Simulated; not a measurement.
# Eu6Ta4, PBE: a self-consistent calculation at fixed positions

Program: an electronic-structure code (development build), plane waves with its own PAW datasets. The cell is a known structure type with other elements put in, then strained and with its atoms displaced. It was generated, and needn't be a real material.

## Input

Lengths are in Å, energies in eV and positions fractional. Keys for the starting density, mixing and convergence are left out.

```yaml
crystal:
  lattice:
    - [4.281876, 4.180556, -0.031193]
    - [4.272058, -4.17052, -0.019179]
    - [2.767655, 0.014802, -8.247083]
  atoms:
    - { symbol: Eu, position: [0.179478, 0.824743, 0.746444] }
    - { symbol: Eu, position: [0.811804, 0.172711, 0.249652] }
    - { symbol: Eu, position: [0.345209, 0.256937, 0.977246] }
    - { symbol: Eu, position: [0.764453, 0.644948, 0.53937] }
    - { symbol: Eu, position: [0.664577, 0.76662, 0.023497] }
    - { symbol: Eu, position: [0.24939, 0.335845, 0.450807] }
    - { symbol: Ta, position: [0.704972, 0.115517, 0.643329] }
    - { symbol: Ta, position: [0.883354, 0.280534, 0.853208] }
    - { symbol: Ta, position: [0.313589, 0.89373, 0.333751] }
    - { symbol: Ta, position: [0.113764, 0.694797, 0.163315] }
kpoints:
  mp_grid: { grid: [3, 3, 3], shift: [0.0, 0.0, 0.5] }
magnetization:
  spin_polarized: false
scf:
  occupations: { method: fermi_dirac }
  lower_state_search: "off"
hamiltonian:
  pseudopotentials: { kind: paw }
  xc: pbe
basis:
  ecutwfc: 420
```

## Result

- Free energy: -92283.1664 eV per cell, -9228.3166 eV per atom (its zero depends on the PAW datasets)
- Energy extrapolated to zero smearing: -92280.7694 eV per cell
- Valence electrons: 154
- k-points at the start of the run: 14
- Spin: not polarised

Electrons near each atom are the smooth valence density's integral over a sphere (radii in Å: Eu 1.40, Ta 1.40). The spheres may overlap, only waves up to 11 Å⁻¹ are summed, and the values aren't ionic charges.

| Atom | Electrons |
|---|---|
| Eu 1 | 14.74 |
| Eu 2 | 14.76 |
| Eu 3 | 14.77 |
| Eu 4 | 14.78 |
| Eu 5 | 14.78 |
| Eu 6 | 14.80 |
| Ta 7 | 11.05 |
| Ta 8 | 11.06 |
| Ta 9 | 11.11 |
| Ta 10 | 11.09 |

Long-wave Fourier components of the smooth valence density, as its integral over the cell times exp(-iG·r), in electrons:

| h k l | d, Å | Re | Im |
|---|---|---|---|
| 0 0 1 | 8.231 | 0.55 | -2.66 |
| 1 0 0 | 5.816 | 6.47 | 1.30 |
| 0 1 0 | 5.808 | 8.69 | -1.87 |
| 1 0 1 | 5.382 | -10.1 | 1.44 |
| 0 1 1 | 5.363 | 4.44 | 0.36 |
| 0 1 -1 | 4.302 | 3.75 | 0.23 |
| 1 0 -1 | 4.298 | 1.64 | -1.52 |
| 1 1 1 | 4.211 | 2.65 | 4.53 |
| 1 -1 0 | 4.176 | -5.95 | 0.02 |
| 0 0 2 | 4.115 | 6.60 | 0.32 |
| 1 1 0 | 4.047 | -3.29 | 2.79 |
| 1 0 2 | 3.807 | -1.22 | 2.81 |
| 0 1 2 | 3.796 | -1.98 | -3.14 |
| 1 -1 1 | 3.728 | 10.9 | 4.28 |

This state isn't known to be the ground state.
